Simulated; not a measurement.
# ErS, PBE: a self-consistent calculation at fixed positions

Program: an electronic-structure code (development build), plane waves with its own PAW datasets. The cell matches entry 1527342 of the Crystallography Open Database, at 0.976 times its volume per atom.

## Input

Lengths are in Å, energies in eV and positions fractional. Keys for the starting density, mixing and convergence are left out.

```yaml
crystal:
  lattice:
    - [0.0, 2.698946, 2.698946]
    - [2.698946, 0.0, 2.698946]
    - [2.698946, 2.698946, 0.0]
  atoms:
    - { symbol: Er, position: [0.0, 0.0, 0.0] }
    - { symbol: S, position: [0.5, 0.5, 0.5] }
kpoints:
  mp_grid: { grid: [6, 6, 6], shift: [0.0, 0.0, 0.0] }
magnetization:
  spin_polarized: false
scf:
  occupations: { method: gaussian, width: 0.059 }
  lower_state_search: "off"
hamiltonian:
  pseudopotentials: { kind: paw }
  xc: pbe
basis:
  ecutwfc: 420
```

## Result

- Free energy: -12992.1374 eV per cell, -6496.0687 eV per atom (its zero depends on the PAW datasets)
- Energy extrapolated to zero smearing: -12992.1106 eV per cell
- Valence electrons: 28
- k-points at the start of the run: 16
- Spin: not polarised

Electrons near each atom are the smooth valence density's integral over a sphere (radii in Å: Er 1.40, S 1.32). The spheres may overlap, only waves up to 11 Å⁻¹ are summed, and the values aren't ionic charges.

| Atom | Electrons |
|---|---|
| Er 1 | 20.17 |
| S 2 | 5.57 |

Long-wave Fourier components of the smooth valence density, as its integral over the cell times exp(-iG·r), in electrons:

| h k l | d, Å | Re | Im |
|---|---|---|---|
| 0 0 1 | 3.116 | 12.1 | 0.00 |
| 0 1 0 | 3.116 | 12.1 | 0.00 |
| 1 0 0 | 3.116 | 12.1 | 0.00 |
| 1 1 1 | 3.116 | 12.1 | 0.00 |
| 0 1 1 | 2.699 | 15.7 | 0.00 |
| 1 0 1 | 2.699 | 15.7 | 0.00 |
| 1 1 0 | 2.699 | 15.7 | 0.00 |
| 0 1 -1 | 1.908 | 10.3 | 0.00 |
| 1 0 -1 | 1.908 | 10.3 | 0.00 |
| 1 1 2 | 1.908 | 10.3 | 0.00 |
| 1 2 1 | 1.908 | 10.3 | 0.00 |
| 1 -1 0 | 1.908 | 10.3 | 0.00 |
| 2 1 1 | 1.908 | 10.3 | 0.00 |
| 0 1 2 | 1.627 | 7.62 | 0.00 |

This state isn't known to be the ground state.
